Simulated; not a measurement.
# Rb2TeCl6, r2SCANh: a self-consistent calculation at fixed positions

Program: an electronic-structure code (development build), plane waves with its own PAW datasets. The cell is strained, with displaced atoms. It was generated, and needn't be a real material.

## Input

Lengths are in Å, energies in eV and positions fractional. Keys for the starting density, mixing and convergence are left out.

```yaml
crystal:
  lattice:
    - [-0.023589, 5.367928, 5.091148]
    - [4.965905, 0.156504, 4.911054]
    - [4.997509, 5.219438, 0.124901]
  atoms:
    - { symbol: Rb, position: [0.242828, 0.248011, 0.261689] }
    - { symbol: Rb, position: [0.75834, 0.716599, 0.751022] }
    - { symbol: Te, position: [0.000454, 0.006925, 0.009612] }
    - { symbol: Cl, position: [0.741392, 0.236525, 0.267721] }
    - { symbol: Cl, position: [0.24613, 0.790632, 0.229081] }
    - { symbol: Cl, position: [0.242678, 0.731642, 0.768937] }
    - { symbol: Cl, position: [0.753025, 0.251381, 0.760373] }
    - { symbol: Cl, position: [0.235557, 0.249897, 0.746375] }
    - { symbol: Cl, position: [0.7489, 0.77089, 0.265629] }
kpoints:
  mp_grid: { grid: [2, 2, 2], shift: [0, 0, 0] }
magnetization:
  spin_polarized: false
scf:
  occupations: { method: fermi_dirac }
hamiltonian:
  pseudopotentials: { kind: paw }
  xc: r2scanh
basis:
  ecutwfc: 500
```

## Result

The hybrid ran on the mesh above. Its free energy and density were then corrected to a 3×3×3 mesh, by adding the change that an r2SCAN run showed between the two meshes.

- Free energy: -20063.8969 eV per cell, -2229.3219 eV per atom (its zero depends on the PAW datasets)
- Valence electrons: 76
- k-points at the start of the run: 8
- Spin: not polarised

Electrons near each atom are the smooth valence density's integral over a sphere (radii in Å: Rb 1.40, Te 1.40, Cl 1.28). The spheres may overlap, only waves up to 11 Å⁻¹ are summed, and the values aren't ionic charges.

| Atom | Electrons |
|---|---|
| Rb 1 | 7.44 |
| Rb 2 | 7.45 |
| Te 3 | 14.02 |
| Cl 4 | 6.25 |
| Cl 5 | 6.25 |
| Cl 6 | 6.22 |
| Cl 7 | 6.22 |
| Cl 8 | 6.30 |
| Cl 9 | 6.28 |

Long-wave Fourier components of the smooth valence density, as the integral over the cell of the density times exp(-iG·r), in electrons:

| h k l | d, Å | Re | Im |
|---|---|---|---|
| 1 0 0 | 5.959 | 14.7 | 0.02 |
| 1 1 1 | 5.919 | 16.3 | -1.30 |
| 0 0 1 | 5.733 | 13.2 | -0.63 |
| 0 1 0 | 5.684 | 13.8 | -0.96 |
| 1 0 1 | 5.208 | 10.8 | -1.24 |
| 0 1 1 | 4.993 | 10.5 | -4.27 |
| 1 1 0 | 4.932 | 10.5 | -1.54 |
| 2 1 1 | 3.694 | 12.2 | 1.15 |
| 1 1 2 | 3.608 | 11.5 | -0.98 |
| 1 -1 0 | 3.601 | 11.8 | -0.46 |
| 1 0 -1 | 3.529 | 11.7 | -1.47 |
| 1 2 1 | 3.489 | 11.3 | -1.87 |
| 0 1 -1 | 3.478 | 11.6 | 5.03 |
| 2 0 1 | 3.168 | 8.94 | -0.57 |

This state isn't known to be the ground state.
